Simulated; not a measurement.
# PSb, Hartree-Fock: a self-consistent calculation at fixed positions

Program: an electronic-structure code (development build), plane waves with its own PAW datasets. The cell is a known structure type with other elements put in, at an estimated volume. It was generated, and needn't be a real material.

## Input

Lengths are in Å, energies in eV and positions fractional. Keys for the starting density, mixing and convergence are left out.

```yaml
crystal:
  lattice:
    - [0.0, 3.038723, 3.038723]
    - [3.038723, 0.0, 3.038723]
    - [3.038723, 3.038723, 0.0]
  atoms:
    - { symbol: P, position: [0.0, 0.0, 0.0] }
    - { symbol: Sb, position: [0.25, 0.25, 0.25] }
kpoints:
  mp_grid: { grid: [3, 3, 3], shift: [0, 0, 0] }
magnetization:
  spin_polarized: false
scf:
  occupations: { method: methfessel_paxton, width: 0.2233 }
hamiltonian:
  pseudopotentials: { kind: paw }
  xc: hf
basis:
  ecutwfc: 420
```

## Result

The hybrid ran on the mesh above. Its free energy and density were then corrected to a 5×5×5 mesh, by adding the change that a PBE run showed between the two meshes.

- Free energy: -7163.7447 eV per cell, -3581.8724 eV per atom (its zero depends on the PAW datasets)
- Valence electrons: 20
- k-points at the start of the run: 4
- Spin: not polarised

Electrons near each atom are the smooth valence density's integral over a sphere (radii in Å: P 1.39, Sb 1.40). The spheres may overlap, only waves up to 11 Å⁻¹ are summed, and the values aren't ionic charges.

| Atom | Electrons |
|---|---|
| P 1 | 4.46 |
| Sb 2 | 12.97 |

Long-wave Fourier components of the smooth valence density, as its integral over the cell times exp(-iG·r), in electrons:

| h k l | d, Å | Re | Im |
|---|---|---|---|
| 0 0 1 | 3.509 | 2.37 | -9.84 |
| 0 1 0 | 3.509 | 2.37 | -9.84 |
| 1 0 0 | 3.509 | 2.37 | -9.84 |
| 1 1 1 | 3.509 | 2.37 | 9.84 |
| 0 1 1 | 3.039 | -7.13 | 0.00 |
| 1 0 1 | 3.039 | -7.13 | 0.00 |
| 1 1 0 | 3.039 | -7.13 | 0.00 |
| 0 1 -1 | 2.149 | 6.88 | 0.00 |
| 1 0 -1 | 2.149 | 6.88 | 0.00 |
| 1 1 2 | 2.149 | 6.88 | 0.00 |
| 1 2 1 | 2.149 | 6.88 | 0.00 |
| 1 -1 0 | 2.149 | 6.88 | 0.00 |
| 2 1 1 | 2.149 | 6.88 | 0.00 |
| 0 1 2 | 1.832 | 0.02 | 5.24 |

This state isn't known to be the ground state.
